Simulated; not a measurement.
# KScO2, BLYP: a self-consistent calculation at fixed positions

Program: an electronic-structure code (development build), plane waves with its own PAW datasets. The cell is a known structure type with other elements put in, then strained and with its atoms displaced. It was generated, and needn't be a real material.

## Input

Lengths are in Å, energies in eV and positions fractional. Keys for the starting density, mixing and convergence are left out.

```yaml
crystal:
  lattice:
    - [3.577904, 0.036666, 0.003516]
    - [-1.757198, 3.015003, 0.011417]
    - [-1.772441, 1.018422, 5.970246]
  atoms:
    - { symbol: K, position: [0.932564, 0.898361, 0.028568] }
    - { symbol: Sc, position: [0.48855, 0.538265, 0.514804] }
    - { symbol: O, position: [0.262662, 0.77734, 0.70227] }
    - { symbol: O, position: [0.717391, 0.22441, 0.289828] }
kpoints:
  mp_grid: { grid: [6, 6, 3], shift: [0.5, 0.5, 0.5] }
magnetization:
  spin_polarized: false
scf:
  occupations: { method: fermi_dirac }
  lower_state_search: "off"
hamiltonian:
  pseudopotentials: { kind: paw }
  xc: blyp
basis:
  ecutwfc: 420
```

## Result

- Free energy: -4829.4052 eV per cell, -1207.3513 eV per atom (its zero depends on the PAW datasets)
- Energy extrapolated to zero smearing: -4829.4052 eV per cell
- Valence electrons: 32
- k-points at the start of the run: 54
- Spin: not polarised

Electrons near each atom are the smooth valence density's integral over a sphere (radii in Å: K 1.40, Sc 1.40, O 0.95). The spheres may overlap, only waves up to 11 Å⁻¹ are summed, and the values aren't ionic charges.

| Atom | Electrons |
|---|---|
| K 1 | 7.97 |
| Sc 2 | 9.39 |
| O 3 | 5.60 |
| O 4 | 5.59 |

Long-wave Fourier components of the smooth valence density, as the integral over the cell of the density times exp(-iG·r), in electrons:

| h k l | d, Å | Re | Im |
|---|---|---|---|
| 0 0 1 | 5.967 | -4.80 | -0.60 |
| 1 0 0 | 3.067 | -2.92 | 1.59 |
| 1 -1 -1 | 3.012 | 1.69 | -2.55 |
| 0 1 0 | 2.986 | -0.41 | 4.48 |
| 0 0 2 | 2.984 | 3.12 | -3.29 |
| 1 0 -1 | 2.932 | 1.91 | 3.51 |
| 1 -1 0 | 2.888 | 1.64 | 0.24 |
| 0 1 1 | 2.880 | 1.24 | 0.00 |
| 1 0 1 | 2.561 | 17.7 | 1.63 |
| 1 -1 -2 | 2.526 | 15.8 | 3.26 |
| 0 1 -1 | 2.501 | 15.3 | 2.06 |
| 1 0 -2 | 2.341 | 2.62 | 1.47 |
| 0 1 2 | 2.324 | 1.87 | 3.24 |
| 1 -1 1 | 2.320 | 0.82 | -2.32 |

This state isn't known to be the ground state.
